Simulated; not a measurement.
# TiCs2F6GaHGeCa, r2SCAN: a self-consistent calculation at fixed positions

Program: an electronic-structure code (development build), plane waves with its own PAW datasets. The cell is a stack of two films. It was generated, and needn't be a real material.

## Input

Lengths are in Å, energies in eV and positions fractional. Keys for the starting density, mixing and convergence are left out.

```yaml
crystal:
  lattice:
    - [6.703509, 0.024991, 0.075057]
    - [-0.01828, -4.929486, 0.121369]
    - [0.088335, -0.195278, 8.004231]
  atoms:
    - { symbol: Ti, position: [0.350857, 0.234122, 0.31964] }
    - { symbol: Cs, position: [0.847761, 0.541255, 0.543165] }
    - { symbol: Cs, position: [0.852204, 0.920202, 0.109975] }
    - { symbol: F, position: [0.566691, 0.438423, 0.225719] }
    - { symbol: F, position: [0.343913, 0.444351, 0.511302] }
    - { symbol: F, position: [0.13508, 0.4343, 0.227976] }
    - { symbol: F, position: [0.126357, 0.018135, 0.415072] }
    - { symbol: F, position: [0.566258, 0.026692, 0.417811] }
    - { symbol: F, position: [0.348191, 0.0275, 0.134498] }
    - { symbol: Ga, position: [0.668648, 0.58086, 0.796657] }
    - { symbol: H, position: [0.670529, 0.940976, 0.796659] }
    - { symbol: Ge, position: [0.342115, 0.432216, 0.791628] }
    - { symbol: Ca, position: [0.999028, 0.011336, 0.789652] }
kpoints:
  mp_grid: { grid: [3, 4, 3], shift: [0.5, 0.0, 0.5] }
magnetization:
  spin_polarized: false
scf:
  occupations: { method: fermi_dirac }
  lower_state_search: "off"
hamiltonian:
  pseudopotentials: { kind: paw }
  xc: r2scan
basis:
  ecutwfc: 500
```

## Result

- Free energy: -28672.2067 eV per cell, -2205.5544 eV per atom (its zero depends on the PAW datasets)
- Energy extrapolated to zero smearing: -28672.1520 eV per cell
- Valence electrons: 110
- k-points at the start of the run: 19
- Spin: not polarised

Electrons near each atom are the smooth valence density's integral over a sphere (radii in Å: Ti 1.40, Cs 1.40, F 0.96, Ga 1.40, H 0.66, Ge 1.40, Ca 1.40). The spheres may overlap, only waves up to 11 Å⁻¹ are summed, and the values aren't ionic charges.

| Atom | Electrons |
|---|---|
| Ti 1 | 12.11 |
| Cs 2 | 6.80 |
| Cs 3 | 6.72 |
| F 4 | 6.74 |
| F 5 | 6.75 |
| F 6 | 6.74 |
| F 7 | 6.73 |
| F 8 | 6.73 |
| F 9 | 6.73 |
| Ga 10 | 12.42 |
| H 11 | 0.64 |
| Ge 12 | 12.75 |
| Ca 13 | 8.47 |

Long-wave Fourier components of the smooth valence density, as its integral over the cell times exp(-iG·r), in electrons:

| h k l | d, Å | Re | Im |
|---|---|---|---|
| 0 0 1 | 7.995 | -8.57 | -3.54 |
| 1 0 0 | 6.702 | -13.7 | -12.2 |
| 1 0 1 | 5.194 | -10.1 | 10.1 |
| 1 0 -1 | 5.080 | 15.1 | 2.12 |
| 0 1 0 | 4.925 | -10.5 | -15.0 |
| 0 1 1 | 4.288 | -11.7 | -9.22 |
| 0 1 -1 | 4.104 | 14.5 | 22.3 |
| 0 0 2 | 3.998 | -26.3 | 15.2 |
| 1 -1 0 | 3.984 | 36.8 | -9.21 |
| 1 1 0 | 3.953 | -6.17 | 9.06 |
| 1 1 1 | 3.620 | 9.44 | 12.0 |
| 1 -1 -1 | 3.604 | 11.3 | -12.6 |
| 1 -1 1 | 3.529 | -5.67 | 17.2 |
| 1 1 -1 | 3.472 | 0.93 | -18.5 |

This state isn't known to be the ground state.
